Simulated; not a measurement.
# Li5O4Sb, a composed functional: a self-consistent calculation at fixed positions

Program: an electronic-structure code (development build), plane waves with its own PAW datasets. The cell is a crystal's, with a point defect. It was generated, and needn't be a real material.

## Input

Lengths are in Å, energies in eV and positions fractional. Keys for the starting density, mixing and convergence are left out.

```yaml
crystal:
  lattice:
    - [-0.00589, 3.834036, -0.016579]
    - [4.64602, -1.924206, 0.00844]
    - [1.804261, 0.019991, -5.289044]
  atoms:
    - { symbol: Li, position: [0.309137, 0.589917, 0.85264] }
    - { symbol: Li, position: [0.686901, 0.400012, 0.148679] }
    - { symbol: O, position: [0.874818, 0.701117, 0.830794] }
    - { symbol: Sb, position: [0.958601, 0.023595, 0.967254] }
    - { symbol: O, position: [0.140055, 0.301964, 0.666663] }
    - { symbol: O, position: [0.866592, 0.689245, 0.342809] }
    - { symbol: Li, position: [0.958782, 0.988456, 0.497825] }
    - { symbol: Li, position: [0.284971, 0.584562, 0.373317] }
    - { symbol: Li, position: [0.72553, 0.438251, 0.671964] }
    - { symbol: O, position: [0.482714, 0.022726, 0.005892] }
kpoints:
  mp_grid: { grid: [5, 4, 4], shift: [0.5, 0.0, 0.5] }
magnetization:
  spin_polarized: false
scf:
  occupations: { method: fermi_dirac }
  lower_state_search: "off"
hamiltonian:
  pseudopotentials: { kind: paw }
  xc: { exchange: { slater: 0.17, pbe: 0.83 }, correlation: pbesol }
basis:
  ecutwfc: 420
```

## Result

- Free energy: -9744.4014 eV per cell, -974.4401 eV per atom (its zero depends on the PAW datasets)
- Energy extrapolated to zero smearing: -9744.4013 eV per cell
- Valence electrons: 54
- k-points at the start of the run: 40
- Spin: not polarised

Electrons near each atom are the smooth valence density's integral over a sphere (radii in Å: Li 1.40, O 0.95, Sb 1.40). The spheres may overlap, only waves up to 11 Å⁻¹ are summed, and the values aren't ionic charges.

| Atom | Electrons |
|---|---|
| Li 1 | 3.74 |
| Li 2 | 3.56 |
| O 3 | 5.85 |
| Sb 4 | 14.60 |
| O 5 | 5.95 |
| O 6 | 5.73 |
| Li 7 | 3.73 |
| Li 8 | 4.11 |
| Li 9 | 4.65 |
| O 10 | 5.88 |

Long-wave Fourier components of the smooth valence density, as its integral over the cell times exp(-iG·r), in electrons:

| h k l | d, Å | Re | Im |
|---|---|---|---|
| 0 0 1 | 5.289 | 12.0 | 7.52 |
| 0 1 0 | 4.394 | 5.25 | 2.82 |
| 0 1 1 | 4.091 | 18.6 | -0.65 |
| 1 -1 0 | 3.522 | 11.6 | -1.56 |
| 1 0 0 | 3.507 | 14.5 | 5.84 |
| 1 0 1 | 3.126 | 2.48 | 7.86 |
| 1 -1 -1 | 3.111 | 4.54 | -4.08 |
| 0 1 -1 | 2.945 | 8.86 | -0.72 |
| 1 -1 1 | 2.780 | -3.40 | 3.85 |
| 1 0 -1 | 2.754 | -2.38 | -1.54 |
| 0 1 2 | 2.680 | 3.20 | -1.64 |
| 0 0 2 | 2.644 | 5.19 | 6.80 |
| 1 -2 -1 | 2.367 | 4.17 | 3.72 |
| 1 1 1 | 2.365 | 5.20 | -0.59 |

This state isn't known to be the ground state.
